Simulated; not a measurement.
# S2O6, a composed functional: a self-consistent calculation at fixed positions

Program: an electronic-structure code (development build), plane waves with its own PAW datasets. The cell is a known structure type with other elements put in, at an estimated volume. It was generated, and needn't be a real material.

## Input

Lengths are in Å, energies in eV and positions fractional. Keys for the starting density, mixing and convergence are left out.

```yaml
crystal:
  lattice:
    - [2.579748, 4.468253, 0.0]
    - [-2.579748, 4.468253, 0.0]
    - [0.0, 0.0, 4.76785]
  atoms:
    - { symbol: S, position: [0.3333, 0.3334, 0.25] }
    - { symbol: S, position: [0.6666, 0.6667, 0.75] }
    - { symbol: O, position: [0.3333, 0.6667, 0.0] }
    - { symbol: O, position: [0.3333, 0.0, 0.5] }
    - { symbol: O, position: [0.0, 0.3333, 0.0] }
    - { symbol: O, position: [0.6667, 0.3333, 0.5] }
    - { symbol: O, position: [0.6667, 0.0, 0.0] }
    - { symbol: O, position: [0.0, 0.6667, 0.5] }
kpoints:
  mp_grid: { grid: [3, 3, 2], shift: [0, 0, 0] }
magnetization:
  spin_polarized: false
scf:
  occupations: { method: fermi_dirac }
hamiltonian:
  pseudopotentials: { kind: paw }
  xc:
    exchange: pbe
    correlation: pbe
    exx: [{ coeff: 0.159, omega: 0.956 }, { coeff: 0.061 }]
basis:
  ecutwfc: 420
```

## Result

The hybrid ran on the mesh above. Its free energy and density were then corrected to a 4×4×4 mesh, by adding the change that a PBE run showed between the two meshes.

- Free energy: -5183.8326 eV per cell, -647.9791 eV per atom (its zero depends on the PAW datasets)
- Valence electrons: 48
- k-points at the start of the run: 8
- Spin: not polarised

Electrons near each atom are the smooth valence density's integral over a sphere (radii in Å: S 1.32, O 0.95). The spheres may overlap, only waves up to 11 Å⁻¹ are summed, and the values aren't ionic charges.

| Atom | Electrons |
|---|---|
| S 1 | 4.89 |
| S 2 | 4.89 |
| O 3 | 5.30 |
| O 4 | 5.30 |
| O 5 | 5.30 |
| O 6 | 5.30 |
| O 7 | 5.30 |
| O 8 | 5.30 |

Long-wave Fourier components of the smooth valence density, as its integral over the cell times exp(-iG·r), in electrons:

| h k l | d, Å | Re | Im |
|---|---|---|---|
| 0 1 0 | 4.468 | -3.61 | 0.00 |
| 1 0 0 | 4.468 | -3.61 | 0.00 |
| 1 1 0 | 4.468 | -3.60 | 0.00 |
| 0 1 1 | 3.260 | -4.24 | 0.00 |
| 0 1 -1 | 3.260 | 4.24 | 0.00 |
| 1 0 1 | 3.260 | -4.24 | 0.00 |
| 1 0 -1 | 3.260 | 4.24 | 0.00 |
| 1 1 1 | 3.260 | 4.24 | 0.00 |
| 1 1 -1 | 3.260 | -4.24 | 0.00 |
| 1 -1 0 | 2.580 | -8.15 | 0.00 |
| 1 2 0 | 2.580 | -8.15 | 0.00 |
| 2 1 0 | 2.580 | -8.15 | 0.00 |
| 0 0 2 | 2.384 | 18.5 | 0.00 |
| 1 -1 1 | 2.269 | 0.00 | 17.6 |

This state isn't known to be the ground state.
